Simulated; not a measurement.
# Cr2O4, PBE +U: a self-consistent calculation at fixed positions

Program: an electronic-structure code (development build), plane waves with its own PAW datasets. The cell is a known structure type with other elements put in, at an estimated volume. It was generated, and needn't be a real material.

## Input

Lengths are in Å, energies in eV and positions fractional. Keys for the starting density, mixing and convergence are left out.

```yaml
crystal:
  lattice:
    - [4.38529423, 0.0, 0.0]
    - [0.0, 4.38529423, 0.0]
    - [0.0, 0.0, 2.88268052]
  atoms:
    - { symbol: Cr, position: [0.0, 0.0, 0.0], spin: 2.0 }
    - { symbol: Cr, position: [0.5, 0.5, 0.5], spin: 2.0 }
    - { symbol: O, position: [0.304, 0.304, 0.0] }
    - { symbol: O, position: [0.696, 0.696, 0.0] }
    - { symbol: O, position: [0.804, 0.196, 0.5] }
    - { symbol: O, position: [0.196, 0.804, 0.5] }
kpoints:
  mp_grid: { grid: [4, 4, 6], shift: [0.0, 0.0, 0.0] }
magnetization:
  spin_polarized: true
scf:
  occupations: { method: fermi_dirac }
hamiltonian:
  pseudopotentials: { kind: paw }
  xc: pbe
  hubbard:
    projectors: all-electron-ortho-atomic
    sites: [{ species: Cr, l: d, u_eff: 2.17 }]
basis:
  ecutwfc: 420
```

## Result

- Free energy: -9023.0195 eV per cell, -1503.8366 eV per atom (its zero depends on the PAW datasets)
- Energy extrapolated to zero smearing: -9022.9991 eV per cell
- Valence electrons: 52
- k-points at the start of the run: 24
- Spin: collinear
- Total spin moment of the cell: about 4.0 μB

Electrons near each atom are the smooth valence density's integral over a sphere (radii in Å: Cr 1.40, O 0.95). The spheres may overlap, only waves up to 11 Å⁻¹ are summed, and the values aren't ionic charges. The spin moments are the program's own, from other spheres that don't overlap.

| Atom | Electrons | Spin moment, μB |
|---|---|---|
| Cr 1 | 14.91 | 1.86 |
| Cr 2 | 14.91 | 1.86 |
| O 3 | 5.77 | -0.14 |
| O 4 | 5.77 | -0.14 |
| O 5 | 5.77 | -0.14 |
| O 6 | 5.77 | -0.14 |

Long-wave Fourier components of the smooth valence density, as its integral over the cell times exp(-iG·r), in electrons:

| h k l | d, Å | Re | Im |
|---|---|---|---|
| 1 1 0 | 3.101 | 20.8 | 0.00 |
| 1 -1 0 | 3.101 | 20.8 | 0.00 |
| 0 1 1 | 2.409 | 10.7 | 0.00 |
| 0 1 -1 | 2.409 | 10.7 | 0.00 |
| 1 0 1 | 2.409 | 10.7 | 0.00 |
| 1 0 -1 | 2.409 | 10.7 | 0.00 |
| 0 2 0 | 2.193 | 3.91 | 0.00 |
| 2 0 0 | 2.193 | 3.91 | 0.00 |
| 1 1 1 | 2.111 | -11.6 | 0.00 |
| 1 1 -1 | 2.111 | -11.6 | 0.00 |
| 1 -1 1 | 2.111 | 11.6 | 0.00 |
| 1 -1 -1 | 2.111 | 11.6 | 0.00 |
| 1 2 0 | 1.961 | 7.03 | 0.00 |
| 1 -2 0 | 1.961 | -7.03 | 0.00 |

This state isn't known to be the ground state.
